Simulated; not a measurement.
# SnSe, r2SCAN: a self-consistent calculation at fixed positions

Program: an electronic-structure code (development build), plane waves with its own PAW datasets. The cell is a crystal's, with a point defect. It was generated, and needn't be a real material.

## Input

Lengths are in Å, energies in eV and positions fractional. Keys for the starting density, mixing and convergence are left out.

```yaml
crystal:
  lattice:
    - [1.948443, 3.323972, 0.015866]
    - [-1.916861, 3.305738, -0.041014]
    - [0.091582, -0.023377, 6.42204]
  atoms:
    - { symbol: Sn, position: [0.908463, 0.062229, 0.975453] }
    - { symbol: Se, position: [0.299697, 0.387624, 0.206558] }
kpoints:
  mp_grid: { grid: [5, 5, 3], shift: [0.0, 0.0, 0.5] }
magnetization:
  spin_polarized: false
scf:
  occupations: { method: fermi_dirac, width: 0.0118 }
  lower_state_search: "off"
hamiltonian:
  pseudopotentials: { kind: paw }
  xc: r2scan
basis:
  ecutwfc: 500
```

## Result

- Free energy: -11517.2900 eV per cell, -5758.6450 eV per atom (its zero depends on the PAW datasets)
- Energy extrapolated to zero smearing: -11517.2900 eV per cell
- Valence electrons: 30
- k-points at the start of the run: 38
- Spin: not polarised

Electrons near each atom are the smooth valence density's integral over a sphere (radii in Å: Sn 1.40, Se 1.40). The spheres may overlap, only waves up to 11 Å⁻¹ are summed, and the values aren't ionic charges.

| Atom | Electrons |
|---|---|
| Sn 1 | 12.19 |
| Se 2 | 15.08 |

Long-wave Fourier components of the smooth valence density, as its integral over the cell times exp(-iG·r), in electrons:

| h k l | d, Å | Re | Im |
|---|---|---|---|
| 0 0 1 | 6.420 | 15.8 | -12.1 |
| 1 0 0 | 3.352 | 3.91 | -6.34 |
| 0 1 0 | 3.324 | -0.65 | -10.9 |
| 1 1 0 | 3.315 | 4.25 | 12.3 |
| 0 0 2 | 3.210 | -1.55 | -3.29 |
| 1 0 1 | 2.998 | -4.85 | 5.86 |
| 0 1 -1 | 2.987 | 11.4 | -14.2 |
| 1 1 -1 | 2.954 | -2.68 | -1.09 |
| 1 0 -1 | 2.946 | 16.3 | -2.84 |
| 1 1 1 | 2.936 | 16.0 | 9.42 |
| 0 1 1 | 2.918 | -1.16 | 4.14 |
| 1 0 2 | 2.344 | 1.88 | 13.8 |
| 0 1 -2 | 2.343 | 13.7 | -2.79 |
| 1 1 -2 | 2.315 | 4.82 | -9.63 |

This state isn't known to be the ground state.
